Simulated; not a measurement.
# Na4Sn2Mg2, r2SCAN: a self-consistent calculation at fixed positions

Program: an electronic-structure code (development build), plane waves with its own PAW datasets. The cell is a crystal's, with a point defect. It was generated, and needn't be a real material.

## Input

Lengths are in Å, energies in eV and positions fractional. Keys for the starting density, mixing and convergence are left out.

```yaml
crystal:
  lattice:
    - [5.124068, -0.08125, 0.117787]
    - [-2.632399, 4.616095, -0.051848]
    - [0.235522, 0.016266, 10.346849]
  atoms:
    - { symbol: Na, position: [0.33557, 0.664585, 0.582737] }
    - { symbol: Na, position: [0.663698, 0.331188, 0.079686] }
    - { symbol: Sn, position: [0.343366, 0.669128, 0.919148] }
    - { symbol: Na, position: [0.672046, 0.329566, 0.422031] }
    - { symbol: Mg, position: [0.004383, 0.007399, 0.242297] }
    - { symbol: Mg, position: [0.012968, 0.016733, 0.750036] }
    - { symbol: Sn, position: [0.338727, 0.666889, 0.248539] }
    - { symbol: Na, position: [0.660871, 0.33798, 0.754471] }
kpoints:
  mp_grid: { grid: [4, 4, 2], shift: [0.5, 0.0, 0.0] }
magnetization:
  spin_polarized: false
scf:
  occupations: { method: fermi_dirac }
  lower_state_search: "off"
hamiltonian:
  pseudopotentials: { kind: paw }
  xc: r2scan
basis:
  ecutwfc: 500
```

## Result

- Free energy: -21884.7698 eV per cell, -2735.5962 eV per atom (its zero depends on the PAW datasets)
- Energy extrapolated to zero smearing: -21884.7227 eV per cell
- Valence electrons: 84
- k-points at the start of the run: 16
- Spin: not polarised

Electrons near each atom are the smooth valence density's integral over a sphere (radii in Å: Na 1.40, Sn 1.40, Mg 1.40). The spheres may overlap, only waves up to 11 Å⁻¹ are summed, and the values aren't ionic charges.

| Atom | Electrons |
|---|---|
| Na 1 | 8.24 |
| Na 2 | 8.21 |
| Sn 3 | 12.10 |
| Na 4 | 8.21 |
| Mg 5 | 8.75 |
| Mg 6 | 8.73 |
| Sn 7 | 12.23 |
| Na 8 | 8.33 |

Long-wave Fourier components of the smooth valence density, as the integral over the cell of the density times exp(-iG·r), in electrons:

| h k l | d, Å | Re | Im |
|---|---|---|---|
| 0 0 1 | 10.339 | 4.92 | -2.05 |
| 0 0 2 | 5.169 | -17.8 | 2.34 |
| 0 1 0 | 4.574 | -9.46 | 4.40 |
| 1 -1 0 | 4.527 | -8.46 | 6.41 |
| 1 0 0 | 4.408 | -10.5 | -5.76 |
| 1 -1 1 | 4.207 | 1.58 | 3.38 |
| 0 1 1 | 4.189 | 1.12 | 2.67 |
| 0 1 -1 | 4.176 | -3.02 | 1.89 |
| 1 0 1 | 4.117 | -2.87 | -1.62 |
| 1 -1 -1 | 4.090 | -2.47 | 0.72 |
| 1 0 -1 | 3.996 | -0.60 | -2.22 |
| 1 -1 2 | 3.473 | -16.7 | -3.11 |
| 0 0 3 | 3.446 | -1.75 | 4.44 |
| 0 1 2 | 3.433 | -15.6 | -1.78 |

This state isn't known to be the ground state.
